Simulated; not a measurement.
# Cl7Mg2Cs3Al, PBEsol: a self-consistent calculation at fixed positions

Program: an electronic-structure code (development build), plane waves with its own PAW datasets. The cell is a crystal's, with a point defect. It was generated, and needn't be a real material.

## Input

Lengths are in Å, energies in eV and positions fractional. Keys for the starting density, mixing and convergence are left out.

```yaml
crystal:
  lattice:
    - [0.023104, 5.050763, 0.019075]
    - [5.056837, 0.023104, -0.111372]
    - [2.82998, 2.487262, -13.463446]
  atoms:
    - { symbol: Cl, position: [0.484037, 0.547834, 0.003243] }
    - { symbol: Cl, position: [0.614061, 0.144346, 0.784672] }
    - { symbol: Cl, position: [0.113921, 0.556008, 0.797449] }
    - { symbol: Cl, position: [0.385826, 0.906342, 0.204729] }
    - { symbol: Cl, position: [0.934524, 0.388726, 0.202106] }
    - { symbol: Mg, position: [0.386828, 0.398119, 0.201156] }
    - { symbol: Mg, position: [0.593367, 0.581065, 0.804334] }
    - { symbol: Cs, position: [0.231225, 0.205892, 0.618668] }
    - { symbol: Cs, position: [0.860609, 0.823131, 0.37683] }
    - { symbol: Cl, position: [0.315358, 0.306981, 0.391608] }
    - { symbol: Cl, position: [0.725539, 0.66197, 0.623215] }
    - { symbol: Cs, position: [0.018172, 0.970825, 0.011804] }
    - { symbol: Al, position: [0.42186, 0.168848, 0.087655] }
kpoints:
  mp_grid: { grid: [4, 4, 2], shift: [0.5, 0.0, 0.0] }
magnetization:
  spin_polarized: false
scf:
  occupations: { method: gaussian, width: 0.1293 }
  lower_state_search: "off"
hamiltonian:
  pseudopotentials: { kind: paw }
  xc: pbesol
basis:
  ecutwfc: 420
```

## Result

- Free energy: -28544.3732 eV per cell, -2195.7210 eV per atom (its zero depends on the PAW datasets)
- Energy extrapolated to zero smearing: -28544.3650 eV per cell
- Valence electrons: 99
- k-points at the start of the run: 16
- Spin: not polarised

Electrons near each atom are the smooth valence density's integral over a sphere (radii in Å: Cl 1.28, Mg 1.40, Cs 1.40, Al 1.40). The spheres may overlap, only waves up to 11 Å⁻¹ are summed, and the values aren't ionic charges.

| Atom | Electrons |
|---|---|
| Cl 1 | 6.39 |
| Cl 2 | 6.27 |
| Cl 3 | 6.24 |
| Cl 4 | 6.53 |
| Cl 5 | 6.27 |
| Mg 6 | 9.47 |
| Mg 7 | 9.04 |
| Cs 8 | 6.71 |
| Cs 9 | 6.70 |
| Cl 10 | 6.23 |
| Cl 11 | 6.24 |
| Cs 12 | 6.75 |
| Al 13 | 3.63 |

Long-wave Fourier components of the smooth valence density, as its integral over the cell times exp(-iG·r), in electrons:

| h k l | d, Å | Re | Im |
|---|---|---|---|
| 0 0 1 | 13.407 | 8.75 | -1.82 |
| 0 0 2 | 6.704 | -19.1 | -3.67 |
| 0 1 1 | 5.006 | -10.0 | -2.95 |
| 1 0 0 | 4.970 | -12.4 | -5.17 |
| 1 0 1 | 4.956 | -17.1 | -3.81 |
| 0 1 0 | 4.927 | -14.9 | -3.76 |
| 0 1 2 | 4.484 | 5.64 | 2.85 |
| 0 0 3 | 4.469 | -5.56 | -3.61 |
| 1 0 -1 | 4.412 | 5.99 | 0.70 |
| 1 0 2 | 4.383 | 2.84 | 0.57 |
| 0 1 -1 | 4.319 | 3.22 | 5.71 |
| 0 1 3 | 3.761 | 13.5 | 3.46 |
| 1 0 -2 | 3.691 | 13.4 | -1.46 |
| 1 0 3 | 3.663 | 13.9 | 2.22 |

This state isn't known to be the ground state.
